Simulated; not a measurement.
# Cs2TeBr6, a composed functional: a self-consistent calculation at fixed positions

Program: an electronic-structure code (development build), plane waves with its own PAW datasets. The cell is strained, with displaced atoms. It was generated, and needn't be a real material.

## Input

Lengths are in Å, energies in eV and positions fractional. Keys for the starting density, mixing and convergence are left out.

```yaml
crystal:
  lattice:
    - [-0.006763, 5.479085, 5.479452]
    - [5.424664, 0.018908, 5.453781]
    - [5.403092, 5.431841, 0.04048]
  atoms:
    - { symbol: Cs, position: [0.243261, 0.26131, 0.248658] }
    - { symbol: Cs, position: [0.748486, 0.748293, 0.751185] }
    - { symbol: Te, position: [0.99363, 0.002926, 0.002977] }
    - { symbol: Br, position: [0.756772, 0.247991, 0.235405] }
    - { symbol: Br, position: [0.240094, 0.763392, 0.237892] }
    - { symbol: Br, position: [0.245351, 0.760089, 0.761815] }
    - { symbol: Br, position: [0.771946, 0.23375, 0.760296] }
    - { symbol: Br, position: [0.250322, 0.238337, 0.754471] }
    - { symbol: Br, position: [0.76175, 0.755034, 0.241527] }
kpoints:
  mp_grid: { grid: [3, 3, 3], shift: [0.5, 0.5, 0.0] }
magnetization:
  spin_polarized: false
scf:
  occupations: { method: methfessel_paxton, width: 0.1987 }
  lower_state_search: "off"
hamiltonian:
  pseudopotentials: { kind: paw }
  xc: { exchange: r2scan, correlation: pbe }
basis:
  ecutwfc: 500
```

## Result

- Free energy: -35130.8566 eV per cell, -3903.4285 eV per atom (its zero depends on the PAW datasets)
- Energy extrapolated to zero smearing: -35130.8566 eV per cell
- Valence electrons: 76
- k-points at the start of the run: 14
- Spin: not polarised

Electrons near each atom are the smooth valence density's integral over a sphere (radii in Å: Cs 1.40, Te 1.40, Br 1.40). The spheres may overlap, only waves up to 11 Å⁻¹ are summed, and the values aren't ionic charges.

| Atom | Electrons |
|---|---|
| Cs 1 | 6.69 |
| Cs 2 | 6.69 |
| Te 3 | 13.95 |
| Br 4 | 6.15 |
| Br 5 | 6.15 |
| Br 6 | 6.14 |
| Br 7 | 6.18 |
| Br 8 | 6.12 |
| Br 9 | 6.14 |

Long-wave Fourier components of the smooth valence density, as the integral over the cell of the density times exp(-iG·r), in electrons:

| h k l | d, Å | Re | Im |
|---|---|---|---|
| 1 0 0 | 6.308 | 15.8 | 0.39 |
| 1 1 1 | 6.298 | 16.3 | -0.06 |
| 0 1 0 | 6.269 | 15.2 | -0.19 |
| 0 0 1 | 6.236 | 15.9 | -0.22 |
| 1 1 0 | 5.446 | 11.5 | -0.14 |
| 1 0 1 | 5.446 | 11.6 | 0.04 |
| 0 1 1 | 5.417 | 11.5 | 0.58 |
| 2 1 1 | 3.874 | 11.7 | 1.28 |
| 1 -1 0 | 3.851 | 11.6 | 0.88 |
| 1 2 1 | 3.846 | 11.6 | -0.32 |
| 1 0 -1 | 3.835 | 11.5 | 1.06 |
| 1 1 2 | 3.830 | 11.7 | 0.12 |
| 0 1 -1 | 3.828 | 11.6 | -0.64 |
| 2 0 1 | 3.297 | 7.91 | 0.70 |

This state isn't known to be the ground state.
